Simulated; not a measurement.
# Zr2Au, PBE: a self-consistent calculation at fixed positions

Program: an electronic-structure code (development build), plane waves with its own PAW datasets. The cell is a known structure type with other elements put in, at an estimated volume. It was generated, and needn't be a real material.

## Input

Lengths are in Å, energies in eV and positions fractional. Keys for the starting density, mixing and convergence are left out.

```yaml
crystal:
  lattice:
    - [0.0, 3.128334, 0.0]
    - [3.128334, 0.0, 0.0]
    - [1.564167, 1.564167, -5.618636]
  atoms:
    - { symbol: Zr, position: [0.34, 0.34, 0.32] }
    - { symbol: Zr, position: [0.66, 0.66, 0.68] }
    - { symbol: Au, position: [0.0, 0.0, 0.0] }
kpoints:
  mp_grid: { grid: [6, 6, 3], shift: [0.5, 0.5, 0.5] }
magnetization:
  spin_polarized: false
scf:
  occupations: { method: gaussian, width: 0.1747 }
  lower_state_search: "off"
hamiltonian:
  pseudopotentials: { kind: paw }
  xc: pbe
basis:
  ecutwfc: 420
```

## Result

- Free energy: -21517.6769 eV per cell, -7172.5590 eV per atom (its zero depends on the PAW datasets)
- Energy extrapolated to zero smearing: -21517.6611 eV per cell
- Valence electrons: 43
- k-points at the start of the run: 33
- Spin: not polarised

Electrons near each atom are the smooth valence density's integral over a sphere (radii in Å: Zr 1.40, Au 1.40). The spheres may overlap, only waves up to 11 Å⁻¹ are summed, and the values aren't ionic charges.

| Atom | Electrons |
|---|---|
| Zr 1 | 10.26 |
| Zr 2 | 10.26 |
| Au 3 | 18.16 |

Long-wave Fourier components of the smooth valence density, as its integral over the cell times exp(-iG·r), in electrons:

| h k l | d, Å | Re | Im |
|---|---|---|---|
| 0 0 1 | 5.619 | 8.14 | 0.00 |
| 0 1 0 | 3.014 | 5.38 | 0.00 |
| 0 1 1 | 3.014 | 5.38 | 0.00 |
| 1 0 0 | 3.014 | 5.38 | 0.00 |
| 1 0 1 | 3.014 | 5.38 | 0.00 |
| 0 0 2 | 2.809 | 4.10 | 0.00 |
| 0 1 2 | 2.401 | 17.8 | 0.00 |
| 0 1 -1 | 2.401 | 17.8 | 0.00 |
| 1 0 2 | 2.401 | 17.8 | 0.00 |
| 1 0 -1 | 2.401 | 17.8 | 0.00 |
| 1 1 1 | 2.212 | 15.8 | 0.00 |
| 1 -1 0 | 2.212 | 15.8 | 0.00 |
| 1 1 0 | 2.058 | 4.55 | 0.00 |
| 1 1 2 | 2.058 | 4.55 | 0.00 |

This state isn't known to be the ground state.
